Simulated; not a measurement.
# Te3Tb, a composed functional +U: a self-consistent calculation at fixed positions

Program: an electronic-structure code (development build), plane waves with its own PAW datasets. The cell is a known structure type with other elements put in, at an estimated volume. It was generated, and needn't be a real material.

## Input

Lengths are in Å, energies in eV and positions fractional. Keys for the starting density, mixing and convergence are left out.

```yaml
crystal:
  lattice:
    - [4.91704, 0.0, 0.0]
    - [0.0, 4.91704, 0.0]
    - [0.0, 0.0, 4.91704]
  atoms:
    - { symbol: Te, position: [0.0, 0.5, 0.5] }
    - { symbol: Te, position: [0.5, 0.0, 0.5] }
    - { symbol: Te, position: [0.5, 0.5, 0.0] }
    - { symbol: Tb, position: [0.0, 0.0, 0.0] }
kpoints:
  mp_grid: { grid: [4, 4, 4], shift: [0.5, 0.5, 0.5] }
magnetization:
  spin_polarized: false
scf:
  occupations: { method: gaussian, width: 0.0322 }
hamiltonian:
  pseudopotentials: { kind: paw }
  xc:
    exchange: { pbe: { weight: 1.0, kappa: 0.591, mu: 0.1138 } }
    correlation: lyp
  hubbard:
    projectors: all-electron-ortho-atomic
    sites: [{ species: Te, l: p, u_eff: 1.94 }]
basis:
  ecutwfc: 420
```

## Result

- Free energy: -30423.5468 eV per cell, -7605.8867 eV per atom (its zero depends on the PAW datasets)
- Energy extrapolated to zero smearing: -30423.5397 eV per cell
- Valence electrons: 67
- k-points at the start of the run: 32 (the crystal's symmetry wasn't imposed)
- Spin: not polarised

Electrons near each atom are the smooth valence density's integral over a sphere (radii in Å: Te 1.40, Tb 1.40). The spheres may overlap, only waves up to 11 Å⁻¹ are summed, and the values aren't ionic charges.

| Atom | Electrons |
|---|---|
| Te 1 | 14.04 |
| Te 2 | 14.04 |
| Te 3 | 14.04 |
| Tb 4 | 16.75 |

Eigenvalues of the Hubbard occupation matrices (for one spin):

- Te 1 5p: 0.61 0.73 0.73
- Te 2 5p: 0.61 0.73 0.73
- Te 3 5p: 0.61 0.73 0.73

Long-wave Fourier components of the smooth valence density, as its integral over the cell times exp(-iG·r), in electrons:

| h k l | d, Å | Re | Im |
|---|---|---|---|
| 0 0 1 | 4.917 | 2.44 | 0.00 |
| 0 1 0 | 4.917 | 2.44 | 0.00 |
| 1 0 0 | 4.917 | 2.44 | 0.00 |
| 0 1 1 | 3.477 | 2.22 | 0.00 |
| 0 1 -1 | 3.477 | 2.22 | 0.00 |
| 1 0 1 | 3.477 | 2.22 | 0.00 |
| 1 0 -1 | 3.477 | 2.22 | 0.00 |
| 1 1 0 | 3.477 | 2.22 | 0.00 |
| 1 -1 0 | 3.477 | 2.22 | 0.00 |
| 1 1 1 | 2.839 | 37.9 | 0.00 |
| 1 1 -1 | 2.839 | 37.9 | 0.00 |
| 1 -1 1 | 2.839 | 37.9 | 0.00 |
| 1 -1 -1 | 2.839 | 37.9 | 0.00 |
| 0 0 2 | 2.458 | 32.9 | 0.00 |

This state isn't known to be the ground state.
